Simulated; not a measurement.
# BaF7B2, r2SCAN: a self-consistent calculation at fixed positions

Program: an electronic-structure code (development build), plane waves with its own PAW datasets. The cell is a crystal's, with a point defect. It was generated, and needn't be a real material.

## Input

Lengths are in Å, energies in eV and positions fractional. Keys for the starting density, mixing and convergence are left out.

```yaml
crystal:
  lattice:
    - [0.018468, 5.022894, 0.01022]
    - [6.254299, -2.4884, 0.024529]
    - [1.753972, -0.002481, -4.462433]
  atoms:
    - { symbol: Ba, position: [0.985601, 0.989391, 0.023638] }
    - { symbol: F, position: [0.571562, 0.210205, 0.074363] }
    - { symbol: F, position: [0.445684, 0.796496, 0.931976] }
    - { symbol: F, position: [0.756826, 0.540076, 0.136506] }
    - { symbol: F, position: [0.215154, 0.462593, 0.837335] }
    - { symbol: F, position: [0.156458, 0.767718, 0.562908] }
    - { symbol: F, position: [0.593838, 0.769648, 0.546884] }
    - { symbol: F, position: [0.859293, 0.235132, 0.478898] }
    - { symbol: B, position: [0.663013, 0.285072, 0.322381] }
    - { symbol: B, position: [0.342515, 0.707258, 0.710535] }
kpoints:
  mp_grid: { grid: [4, 3, 4], shift: [0.0, 0.0, 0.0] }
magnetization:
  spin_polarized: false
scf:
  occupations: { method: fermi_dirac }
  lower_state_search: "off"
hamiltonian:
  pseudopotentials: { kind: paw }
  xc: r2scan
basis:
  ecutwfc: 500
```

## Result

- Free energy: -11955.4588 eV per cell, -1195.5459 eV per atom (its zero depends on the PAW datasets)
- Energy extrapolated to zero smearing: -11955.4128 eV per cell
- Valence electrons: 65
- k-points at the start of the run: 26
- Spin: not polarised

Electrons near each atom are the smooth valence density's integral over a sphere (radii in Å: Ba 1.40, F 0.96, B 1.15). The spheres may overlap, only waves up to 11 Å⁻¹ are summed, and the values aren't ionic charges.

| Atom | Electrons |
|---|---|
| Ba 1 | 7.27 |
| F 2 | 6.81 |
| F 3 | 6.89 |
| F 4 | 6.78 |
| F 5 | 6.86 |
| F 6 | 6.96 |
| F 7 | 6.93 |
| F 8 | 6.89 |
| B 9 | 4.81 |
| B 10 | 7.04 |

Long-wave Fourier components of the smooth valence density, as its integral over the cell times exp(-iG·r), in electrons:

| h k l | d, Å | Re | Im |
|---|---|---|---|
| 0 1 0 | 5.840 | -1.33 | 6.96 |
| 1 0 0 | 4.628 | -4.09 | 4.46 |
| 1 -1 0 | 4.600 | -9.48 | 6.57 |
| 0 0 1 | 4.471 | 5.09 | 3.09 |
| 0 1 1 | 4.399 | -11.2 | -5.55 |
| 1 -1 -1 | 3.469 | 19.6 | -3.93 |
| 1 0 1 | 3.466 | 8.85 | -1.94 |
| 1 1 0 | 3.090 | 8.72 | -4.51 |
| 1 -2 0 | 3.065 | 5.20 | -2.33 |
| 0 1 -1 | 3.057 | 7.10 | -3.33 |
| 1 0 -1 | 3.012 | -20.0 | -1.29 |
| 1 -1 1 | 2.995 | -9.52 | -6.74 |
| 0 2 1 | 2.989 | 10.1 | -3.59 |
| 1 1 1 | 2.967 | -6.86 | 2.58 |

This state isn't known to be the ground state.
